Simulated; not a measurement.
# Ge4Rb4Mn2, a composed functional: a self-consistent calculation at fixed positions

Program: an electronic-structure code (development build), plane waves with its own PAW datasets. The cell is a known structure type with other elements put in, then strained and with its atoms displaced. It was generated, and needn't be a real material.

## Input

Lengths are in Å, energies in eV and positions fractional. Keys for the starting density, mixing and convergence are left out.

```yaml
crystal:
  lattice:
    - [-0.024523, 0.027251, 6.556557]
    - [7.192515, -0.038066, -0.026875]
    - [3.572347, 6.759817, -3.263337]
  atoms:
    - { symbol: Ge, position: [0.921008, 0.271095, 0.83419] }
    - { symbol: Ge, position: [0.104752, 0.672957, 0.212866] }
    - { symbol: Ge, position: [0.616166, 0.095575, 0.224196] }
    - { symbol: Ge, position: [0.381432, 0.917973, 0.789887] }
    - { symbol: Rb, position: [0.155352, 0.176094, 0.324704] }
    - { symbol: Rb, position: [0.906626, 0.822175, 0.726968] }
    - { symbol: Rb, position: [0.323671, 0.529102, 0.69773] }
    - { symbol: Rb, position: [0.640789, 0.5207, 0.304272] }
    - { symbol: Mn, position: [0.25522, 0.964523, 0.992205] }
    - { symbol: Mn, position: [0.741389, 0.014125, 0.013133] }
kpoints:
  mp_grid: { grid: [3, 3, 3], shift: [0.5, 0.0, 0.5] }
magnetization:
  spin_polarized: false
scf:
  occupations: { method: methfessel_paxton, width: 0.1062 }
  lower_state_search: "off"
hamiltonian:
  pseudopotentials: { kind: paw }
  xc:
    exchange: { pbe: { weight: 1.0, kappa: 0.585, mu: 0.2364 } }
    correlation: { pbe: { weight: 1.0, beta: 0.0804 } }
basis:
  ecutwfc: 420
```

## Result

- Free energy: -38045.8941 eV per cell, -3804.5894 eV per atom (its zero depends on the PAW datasets)
- Energy extrapolated to zero smearing: -38045.8859 eV per cell
- Valence electrons: 122
- k-points at the start of the run: 14
- Spin: not polarised

Electrons near each atom are the smooth valence density's integral over a sphere (radii in Å: Ge 1.40, Rb 1.40, Mn 1.40). The spheres may overlap, only waves up to 11 Å⁻¹ are summed, and the values aren't ionic charges.

| Atom | Electrons |
|---|---|
| Ge 1 | 12.80 |
| Ge 2 | 12.73 |
| Ge 3 | 12.73 |
| Ge 4 | 12.97 |
| Rb 5 | 7.50 |
| Rb 6 | 7.53 |
| Rb 7 | 7.48 |
| Rb 8 | 7.47 |
| Mn 9 | 14.33 |
| Mn 10 | 14.23 |

Long-wave Fourier components of the smooth valence density, as its integral over the cell times exp(-iG·r), in electrons:

| h k l | d, Å | Re | Im |
|---|---|---|---|
| 0 0 1 | 6.792 | 33.2 | -1.39 |
| 0 1 0 | 6.384 | 33.2 | 1.84 |
| 0 1 1 | 6.329 | 27.8 | 4.22 |
| 1 0 0 | 5.924 | 3.41 | -4.68 |
| 1 0 -1 | 5.886 | -4.92 | -0.96 |
| 1 -1 -1 | 4.863 | -8.41 | 1.14 |
| 1 1 0 | 4.827 | 5.91 | 1.45 |
| 1 -1 0 | 3.979 | -27.5 | 2.96 |
| 1 1 -1 | 3.937 | -20.5 | -4.88 |
| 1 1 1 | 3.933 | 27.0 | 1.09 |
| 1 -1 -2 | 3.929 | 16.1 | -0.07 |
| 0 1 -1 | 3.850 | 29.3 | -4.24 |
| 0 1 2 | 3.814 | 30.2 | -0.69 |
| 1 0 1 | 3.740 | 8.86 | 4.85 |

This state isn't known to be the ground state.
